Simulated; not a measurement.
# O7Fe2P2, PBE: a self-consistent calculation at fixed positions

Program: an electronic-structure code (development build), plane waves with its own PAW datasets. The cell is a known structure type with other elements put in, at an estimated volume. It was generated, and needn't be a real material.

## Input

Lengths are in Å, energies in eV and positions fractional. Keys for the starting density, mixing and convergence are left out.

```yaml
crystal:
  lattice:
    - [3.261225, 4.220408, 0.0]
    - [3.261225, -4.220408, 0.0]
    - [0.978869, 0.0, -4.357764]
  atoms:
    - { symbol: O, position: [0.0, 0.0, 0.0] }
    - { symbol: O, position: [0.388, 0.078, 0.292] }
    - { symbol: O, position: [0.922, 0.612, 0.708] }
    - { symbol: O, position: [0.612, 0.922, 0.708] }
    - { symbol: O, position: [0.078, 0.388, 0.292] }
    - { symbol: Fe, position: [0.307, 0.693, 0.5] }
    - { symbol: Fe, position: [0.693, 0.307, 0.5] }
    - { symbol: P, position: [0.21, 0.21, 0.108] }
    - { symbol: P, position: [0.79, 0.79, 0.892] }
    - { symbol: O, position: [0.392, 0.392, 0.767] }
    - { symbol: O, position: [0.608, 0.608, 0.233] }
kpoints:
  mp_grid: { grid: [4, 4, 4], shift: [0.0, 0.0, 0.5] }
magnetization:
  spin_polarized: false
scf:
  occupations: { method: fermi_dirac }
  lower_state_search: "off"
hamiltonian:
  pseudopotentials: { kind: paw }
  xc: pbe
basis:
  ecutwfc: 420
```

## Result

- Free energy: -14441.7922 eV per cell, -1312.8902 eV per atom (its zero depends on the PAW datasets)
- Energy extrapolated to zero smearing: -14441.6898 eV per cell
- Valence electrons: 84
- k-points at the start of the run: 20
- Spin: not polarised

Electrons near each atom are the smooth valence density's integral over a sphere (radii in Å: O 0.95, Fe 1.40, P 1.39). The spheres may overlap, only waves up to 11 Å⁻¹ are summed, and the values aren't ionic charges.

| Atom | Electrons |
|---|---|
| O 1 | 6.10 |
| O 2 | 5.84 |
| O 3 | 5.84 |
| O 4 | 5.84 |
| O 5 | 5.84 |
| Fe 6 | 15.68 |
| Fe 7 | 15.68 |
| P 8 | 8.56 |
| P 9 | 8.56 |
| O 10 | 5.74 |
| O 11 | 5.74 |

Long-wave Fourier components of the smooth valence density, as the integral over the cell of the density times exp(-iG·r), in electrons:

| h k l | d, Å | Re | Im |
|---|---|---|---|
| 0 1 0 | 5.082 | -10.0 | 0.00 |
| 1 0 0 | 5.082 | -10.0 | 0.00 |
| 0 0 1 | 4.358 | -21.5 | 0.00 |
| 1 -1 0 | 4.220 | -6.76 | 0.00 |
| 0 1 1 | 3.637 | 6.19 | 0.00 |
| 1 0 1 | 3.637 | 6.19 | 0.00 |
| 1 1 0 | 3.182 | 8.93 | 0.00 |
| 0 1 -1 | 3.054 | 18.0 | 0.00 |
| 1 0 -1 | 3.054 | 18.0 | 0.00 |
| 1 -1 1 | 3.032 | 26.6 | 0.00 |
| 1 -1 -1 | 3.032 | 26.6 | 0.00 |
| 1 1 1 | 2.889 | -28.0 | 0.00 |
| 1 -2 0 | 2.573 | 14.9 | 0.00 |
| 2 -1 0 | 2.573 | 14.9 | 0.00 |

This state isn't known to be the ground state. Spin polarisation was switched off, and a magnetic state may lie much lower.
